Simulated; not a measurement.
# Rb2Cl2O8, r2SCAN: a self-consistent calculation at fixed positions

Program: an electronic-structure code (development build), plane waves with its own PAW datasets. The cell is disordered. It was generated, and needn't be a real material.

## Input

Lengths are in Å, energies in eV and positions fractional. Keys for the starting density, mixing and convergence are left out.

```yaml
crystal:
  lattice:
    - [6.80389, -0.284803, 0.288099]
    - [0.441358, 5.207295, 0.801499]
    - [-1.858534, -2.894377, 6.054865]
  atoms:
    - { symbol: Rb, position: [0.827066, 0.428136, 0.483588] }
    - { symbol: Rb, position: [0.364999, 0.88472, 0.226364] }
    - { symbol: Cl, position: [0.851513, 0.808721, 0.95035] }
    - { symbol: Cl, position: [0.322202, 0.317311, 0.675857] }
    - { symbol: O, position: [0.950409, 0.105182, 0.792196] }
    - { symbol: O, position: [0.040603, 0.469086, 0.985452] }
    - { symbol: O, position: [0.522879, 0.318441, 0.066653] }
    - { symbol: O, position: [0.240565, 0.188487, 0.920253] }
    - { symbol: O, position: [0.251491, 0.475926, 0.409548] }
    - { symbol: O, position: [0.671178, 0.994666, 0.636041] }
    - { symbol: O, position: [0.480593, 0.775638, 0.801713] }
    - { symbol: O, position: [0.98679, 0.197668, 0.100547] }
kpoints:
  mp_grid: { grid: [3, 4, 3], shift: [0.0, 0.0, 0.0] }
magnetization:
  spin_polarized: false
scf:
  occupations: { method: fermi_dirac }
  lower_state_search: "off"
hamiltonian:
  pseudopotentials: { kind: paw }
  xc: r2scan
basis:
  ecutwfc: 500
```

## Result

- Free energy: -13237.7504 eV per cell, -1103.1459 eV per atom (its zero depends on the PAW datasets)
- Energy extrapolated to zero smearing: -13237.5011 eV per cell
- Valence electrons: 80
- k-points at the start of the run: 19
- Spin: not polarised

Electrons near each atom are the smooth valence density's integral over a sphere (radii in Å: Rb 1.40, Cl 1.28, O 0.95). The spheres may overlap, only waves up to 11 Å⁻¹ are summed, and the values aren't ionic charges.

| Atom | Electrons |
|---|---|
| Rb 1 | 7.45 |
| Rb 2 | 7.45 |
| Cl 3 | 5.93 |
| Cl 4 | 5.86 |
| O 5 | 5.18 |
| O 6 | 5.20 |
| O 7 | 5.20 |
| O 8 | 5.19 |
| O 9 | 5.24 |
| O 10 | 5.20 |
| O 11 | 5.13 |
| O 12 | 5.20 |

Long-wave Fourier components of the smooth valence density, as its integral over the cell times exp(-iG·r), in electrons:

| h k l | d, Å | Re | Im |
|---|---|---|---|
| 1 0 0 | 6.660 | 2.08 | -5.02 |
| 0 0 1 | 6.499 | 11.7 | 8.69 |
| 1 0 -1 | 5.224 | 12.2 | -3.90 |
| 0 1 0 | 5.043 | 0.03 | -12.9 |
| 0 1 -1 | 4.720 | 5.73 | -8.88 |
| 1 0 1 | 4.233 | 0.90 | -2.96 |
| 1 1 -1 | 4.123 | 2.66 | 1.92 |
| 1 -1 0 | 4.052 | 1.62 | 13.5 |
| 1 1 0 | 3.990 | -8.96 | -3.25 |
| 1 -1 1 | 3.626 | 0.31 | 7.83 |
| 0 1 1 | 3.511 | 6.32 | 3.49 |
| 2 0 0 | 3.330 | 2.58 | 11.8 |
| 1 -1 -1 | 3.277 | 14.9 | -11.4 |
| 2 0 -1 | 3.250 | 16.8 | -1.28 |

This state isn't known to be the ground state.
